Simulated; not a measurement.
# N8Zn4Ge4, PBE: a self-consistent calculation at fixed positions

Program: an electronic-structure code (development build), plane waves with its own PAW datasets. The cell is disordered. It was generated, and needn't be a real material.

## Input

Lengths are in Å, energies in eV and positions fractional. Keys for the starting density, mixing and convergence are left out.

```yaml
crystal:
  lattice:
    - [5.661145, -1.197929, -1.056293]
    - [-0.095074, 6.357913, -0.048979]
    - [0.072182, 0.697637, 5.0697]
  atoms:
    - { symbol: "N", position: [0.144677, 0.966733, 0.631799] }
    - { symbol: "N", position: [0.368148, 0.525785, 0.174222] }
    - { symbol: "N", position: [0.927233, 0.414974, 0.47285] }
    - { symbol: "N", position: [0.774856, 0.792573, 0.240924] }
    - { symbol: Zn, position: [0.626857, 0.545737, 0.548029] }
    - { symbol: Zn, position: [0.466327, 0.826821, 0.916613] }
    - { symbol: Zn, position: [0.239997, 0.693133, 0.468366] }
    - { symbol: Zn, position: [0.501656, 0.138936, 0.332737] }
    - { symbol: Ge, position: [0.216358, 0.361693, 0.807257] }
    - { symbol: Ge, position: [0.84667, 0.105064, 0.909865] }
    - { symbol: Ge, position: [0.038772, 0.773696, 0.991578] }
    - { symbol: Ge, position: [0.688487, 0.470599, 0.053732] }
    - { symbol: "N", position: [0.109348, 0.082662, 0.275825] }
    - { symbol: "N", position: [0.050002, 0.407634, 0.161762] }
    - { symbol: "N", position: [0.491877, 0.180866, 0.797839] }
    - { symbol: "N", position: [0.858616, 0.061475, 0.488491] }
kpoints:
  mp_grid: { grid: [3, 3, 4], shift: [0.5, 0.0, 0.0] }
magnetization:
  spin_polarized: false
scf:
  occupations: { method: fermi_dirac, width: 0.012 }
  lower_state_search: "off"
hamiltonian:
  pseudopotentials: { kind: paw }
  xc: pbe
basis:
  ecutwfc: 420
```

## Result

- Free energy: -33503.1648 eV per cell, -2093.9478 eV per atom (its zero depends on the PAW datasets)
- Energy extrapolated to zero smearing: -33503.1636 eV per cell
- Valence electrons: 144
- k-points at the start of the run: 19
- Spin: not polarised

Electrons near each atom are the smooth valence density's integral over a sphere (radii in Å: N 1.02, Zn 1.40, Ge 1.40). The spheres may overlap, only waves up to 11 Å⁻¹ are summed, and the values aren't ionic charges.

| Atom | Electrons |
|---|---|
| N 1 | 4.55 |
| N 2 | 4.71 |
| N 3 | 4.59 |
| N 4 | 4.59 |
| Zn 5 | 11.38 |
| Zn 6 | 11.46 |
| Zn 7 | 11.48 |
| Zn 8 | 11.19 |
| Ge 9 | 13.04 |
| Ge 10 | 13.09 |
| Ge 11 | 13.11 |
| Ge 12 | 13.19 |
| N 13 | 4.52 |
| N 14 | 4.59 |
| N 15 | 4.62 |
| N 16 | 4.46 |

Long-wave Fourier components of the smooth valence density, as the integral over the cell of the density times exp(-iG·r), in electrons:

| h k l | d, Å | Re | Im |
|---|---|---|---|
| 0 1 0 | 6.182 | -7.31 | 0.58 |
| 1 0 0 | 5.659 | -0.51 | 0.01 |
| 0 0 1 | 5.002 | 14.8 | 1.70 |
| 1 -1 0 | 4.657 | -0.76 | -0.92 |
| 1 0 -1 | 4.110 | 0.07 | 6.04 |
| 0 1 1 | 4.073 | 6.46 | 4.57 |
| 1 -1 -1 | 3.828 | 15.3 | -1.20 |
| 1 1 0 | 3.816 | 14.8 | 1.87 |
| 0 1 -1 | 3.727 | -0.78 | -1.53 |
| 1 0 1 | 3.467 | 12.9 | 9.13 |
| 1 1 -1 | 3.123 | -2.82 | 1.89 |
| 1 -1 1 | 3.102 | -10.2 | 7.34 |
| 0 2 0 | 3.091 | 3.02 | -4.91 |
| 1 -2 0 | 2.970 | -15.3 | 11.3 |

This state isn't known to be the ground state.
